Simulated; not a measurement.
# LuB2Ru2, PBE with spin-orbit coupling: a self-consistent calculation at fixed positions

Program: an electronic-structure code (development build), plane waves with its own PAW datasets. The cell is a known structure type with other elements put in, then strained and with its atoms displaced. It was generated, and needn't be a real material.

## Input

Lengths are in Å, energies in eV and positions fractional. Keys for the starting density, mixing and convergence are left out.

```yaml
crystal:
  lattice:
    - [0.012182, 3.870977, 0.043751]
    - [3.995083, 0.012182, -0.013076]
    - [2.018519, 1.891769, -4.412133]
  atoms:
    - { symbol: Lu, position: [0.018879, 0.027562, 0.995072] }
    - { symbol: B, position: [0.351539, 0.385402, 0.270397] }
    - { symbol: B, position: [0.632569, 0.635254, 0.752304] }
    - { symbol: Ru, position: [0.779792, 0.259088, 0.48096], spin: 2, spin_axis: [0.00315, 0.99993, 0.0113] }
    - { symbol: Ru, position: [0.261117, 0.722779, 0.478452], spin: 2, spin_axis: [0.00315, 0.99993, 0.0113] }
kpoints:
  mp_grid: { grid: [5, 5, 4], shift: [0.5, 0.0, 0.0] }
magnetization:
  noncollinear: true
  spin_orbit: true
scf:
  occupations: { method: gaussian, width: 0.0228 }
hamiltonian:
  pseudopotentials: { kind: paw_fr }
  xc: pbe
basis:
  ecutwfc: 420
```

## Result

- Free energy: -26823.2964 eV per cell, -5364.6593 eV per atom (its zero depends on the PAW datasets)
- Energy extrapolated to zero smearing: -26823.2958 eV per cell
- Valence electrons: 63
- k-points at the start of the run: 100
- Spin: spinor wavefunctions, with every site's spin moment under 0.01 μB

Electrons near each atom are the smooth valence density's integral over a sphere (radii in Å: Lu 1.40, B 1.15, Ru 1.40). The spheres may overlap, only waves up to 11 Å⁻¹ are summed, and the values aren't ionic charges.

| Atom | Electrons |
|---|---|
| Lu 1 | 22.94 |
| B 2 | 3.07 |
| B 3 | 2.66 |
| Ru 4 | 15.51 |
| Ru 5 | 15.54 |

Long-wave Fourier components of the smooth valence density, as its integral over the cell times exp(-iG·r), in electrons:

| h k l | d, Å | Re | Im |
|---|---|---|---|
| 0 0 1 | 4.427 | -4.66 | -2.57 |
| 0 1 1 | 3.651 | 19.2 | -1.87 |
| 0 1 0 | 3.632 | 13.6 | -3.28 |
| 1 0 0 | 3.576 | 17.8 | -2.53 |
| 1 0 1 | 3.517 | 14.6 | -1.58 |
| 1 1 1 | 2.788 | 0.58 | -5.48 |
| 1 -1 0 | 2.771 | 1.12 | 4.54 |
| 0 1 2 | 2.381 | 14.0 | -2.48 |
| 1 0 -1 | 2.373 | 15.1 | -1.83 |
| 1 1 0 | 2.372 | 28.4 | -5.20 |
| 1 -1 -1 | 2.371 | 28.4 | -4.27 |
| 0 1 -1 | 2.366 | 17.1 | -3.08 |
| 1 1 2 | 2.347 | 28.2 | -0.68 |
| 1 -1 1 | 2.327 | 28.8 | 0.32 |

This state isn't known to be the ground state.
